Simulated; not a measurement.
# Co3S2Ge2AsAgF6, a composed functional: a self-consistent calculation at fixed positions

Program: an electronic-structure code (development build), plane waves with its own PAW datasets. The cell is a stack of two films. It was generated, and needn't be a real material.

## Input

Lengths are in Å, energies in eV and positions fractional. Keys for the starting density, mixing and convergence are left out.

```yaml
crystal:
  lattice:
    - [5.090433, 0.00251, -0.018663]
    - [2.547385, 4.405052, -0.004619]
    - [-0.033091, 0.009648, 9.017921]
  atoms:
    - { symbol: Co, position: [0.680195, 0.122564, 0.070228] }
    - { symbol: Co, position: [0.215866, 0.093597, 0.064161] }
    - { symbol: Co, position: [0.729121, 0.620341, 0.081649] }
    - { symbol: S, position: [0.865109, 0.288357, 0.215859] }
    - { symbol: S, position: [0.210072, 0.606437, 0.341634] }
    - { symbol: Ge, position: [0.204783, 0.616548, 0.058903] }
    - { symbol: Ge, position: [0.532407, 0.970541, 0.28257] }
    - { symbol: As, position: [0.224159, 0.111821, 0.783142] }
    - { symbol: Ag, position: [0.855102, 0.800269, 0.518404] }
    - { symbol: F, position: [0.536052, 0.866255, 0.913053] }
    - { symbol: F, position: [0.147167, 0.463374, 0.922613] }
    - { symbol: F, position: [0.944369, 0.055834, 0.92055] }
    - { symbol: F, position: [0.85431, 0.417041, 0.651451] }
    - { symbol: F, position: [0.260727, 0.789897, 0.660781] }
    - { symbol: F, position: [0.472795, 0.174329, 0.661541] }
kpoints:
  mp_grid: { grid: [4, 4, 2], shift: [0.0, 0.0, 0.5] }
magnetization:
  spin_polarized: false
scf:
  occupations: { method: gaussian, width: 0.1683 }
  lower_state_search: "off"
hamiltonian:
  pseudopotentials: { kind: paw }
  xc: { exchange: { b88: 0.79, rpbe: 0.21 }, correlation: vwn5 }
basis:
  ecutwfc: 420
```

## Result

- Free energy: -43481.3743 eV per cell, -2898.7583 eV per atom (its zero depends on the PAW datasets)
- Energy extrapolated to zero smearing: -43481.3172 eV per cell
- Valence electrons: 167
- k-points at the start of the run: 16
- Spin: not polarised

Electrons near each atom are the smooth valence density's integral over a sphere (radii in Å: Co 1.39, S 1.32, Ge 1.40, As 1.40, Ag 1.40, F 0.96). The spheres may overlap, only waves up to 11 Å⁻¹ are summed, and the values aren't ionic charges.

| Atom | Electrons |
|---|---|
| Co 1 | 17.70 |
| Co 2 | 17.64 |
| Co 3 | 17.71 |
| S 4 | 6.16 |
| S 5 | 5.37 |
| Ge 6 | 14.60 |
| Ge 7 | 12.93 |
| As 8 | 14.88 |
| Ag 9 | 18.08 |
| F 10 | 6.87 |
| F 11 | 7.04 |
| F 12 | 6.87 |
| F 13 | 6.69 |
| F 14 | 6.72 |
| F 15 | 6.75 |

Long-wave Fourier components of the smooth valence density, as its integral over the cell times exp(-iG·r), in electrons:

| h k l | d, Å | Re | Im |
|---|---|---|---|
| 0 0 1 | 9.018 | 43.3 | -6.20 |
| 0 0 2 | 4.509 | 25.7 | -36.0 |
| 1 1 0 | 4.409 | -28.5 | -1.03 |
| 1 0 0 | 4.405 | 2.83 | 0.60 |
| 0 1 0 | 4.404 | 27.2 | 5.48 |
| 1 0 -1 | 3.970 | -20.7 | -21.2 |
| 1 1 -1 | 3.969 | -7.47 | -17.7 |
| 0 1 1 | 3.961 | 11.6 | -14.3 |
| 0 1 -1 | 3.954 | -3.68 | -18.5 |
| 1 1 1 | 3.953 | 11.0 | -12.6 |
| 1 0 1 | 3.947 | 13.8 | -0.47 |
| 1 0 -2 | 3.163 | 3.65 | 14.2 |
| 1 1 -2 | 3.161 | 4.09 | 25.3 |
| 0 1 2 | 3.154 | -7.48 | 24.6 |

This state isn't known to be the ground state.
